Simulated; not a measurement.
# Pd4ScGa2, r2SCAN: a self-consistent calculation at fixed positions

Program: an electronic-structure code (development build), plane waves with its own PAW datasets. The cell is a crystal's, with a point defect. It was generated, and needn't be a real material.

## Input

Lengths are in Å, energies in eV and positions fractional. Keys for the starting density, mixing and convergence are left out.

```yaml
crystal:
  lattice:
    - [-3.2556, -0.033387, 3.21276]
    - [3.261527, 0.021576, 3.218688]
    - [0.054963, 6.288821, -0.01181]
  atoms:
    - { symbol: Pd, position: [0.0081, 0.494276, 0.260197], spin: 1.0 }
    - { symbol: Pd, position: [0.482057, 0.020089, 0.759931], spin: 1.0 }
    - { symbol: Pd, position: [0.020041, 0.527923, 0.748111], spin: 1.0 }
    - { symbol: Pd, position: [0.506389, 0.047464, 0.241868], spin: 1.0 }
    - { symbol: Sc, position: [0.508769, 0.491283, 0.019208] }
    - { symbol: Ga, position: [0.986451, 0.007437, 0.001221] }
    - { symbol: Ga, position: [0.470708, 0.513541, 0.508486] }
kpoints:
  mp_grid: { grid: [4, 4, 3], shift: [0.5, 0.5, 0.0] }
magnetization:
  spin_polarized: true
scf:
  occupations: { method: fermi_dirac }
hamiltonian:
  pseudopotentials: { kind: paw }
  xc: r2scan
basis:
  ecutwfc: 500
```

## Result

- Free energy: -37667.7199 eV per cell, -5381.1028 eV per atom (its zero depends on the PAW datasets)
- Energy extrapolated to zero smearing: -37667.6593 eV per cell
- Valence electrons: 109
- k-points at the start of the run: 24
- Spin: collinear, with every site's spin moment under 0.01 μB

Electrons near each atom are the smooth valence density's integral over a sphere (radii in Å: Pd 1.40, Sc 1.40, Ga 1.40). The spheres may overlap, only waves up to 11 Å⁻¹ are summed, and the values aren't ionic charges.

| Atom | Electrons |
|---|---|
| Pd 1 | 17.23 |
| Pd 2 | 17.21 |
| Pd 3 | 17.21 |
| Pd 4 | 17.26 |
| Sc 5 | 9.67 |
| Ga 6 | 11.92 |
| Ga 7 | 11.94 |

Long-wave Fourier components of the smooth valence density, as its integral over the cell times exp(-iG·r), in electrons:

| h k l | d, Å | Re | Im |
|---|---|---|---|
| 0 0 1 | 6.288 | 9.94 | -0.56 |
| 0 1 0 | 4.582 | -8.73 | -4.24 |
| 1 0 0 | 4.573 | -8.08 | -4.31 |
| 1 0 -1 | 3.725 | 6.74 | 2.78 |
| 0 1 1 | 3.720 | 10.0 | -1.10 |
| 0 1 -1 | 3.687 | 20.4 | -2.97 |
| 1 0 1 | 3.673 | 13.1 | 3.36 |
| 1 -1 0 | 3.258 | -23.6 | -2.62 |
| 1 1 0 | 3.216 | -22.5 | 9.47 |
| 0 0 2 | 3.144 | -23.2 | -1.18 |
| 1 -1 -1 | 2.913 | 4.63 | -1.81 |
| 1 -1 1 | 2.873 | 6.73 | -2.68 |
| 1 1 -1 | 2.867 | 5.08 | 0.13 |
| 1 1 1 | 2.859 | 5.82 | -0.83 |

This state isn't known to be the ground state.
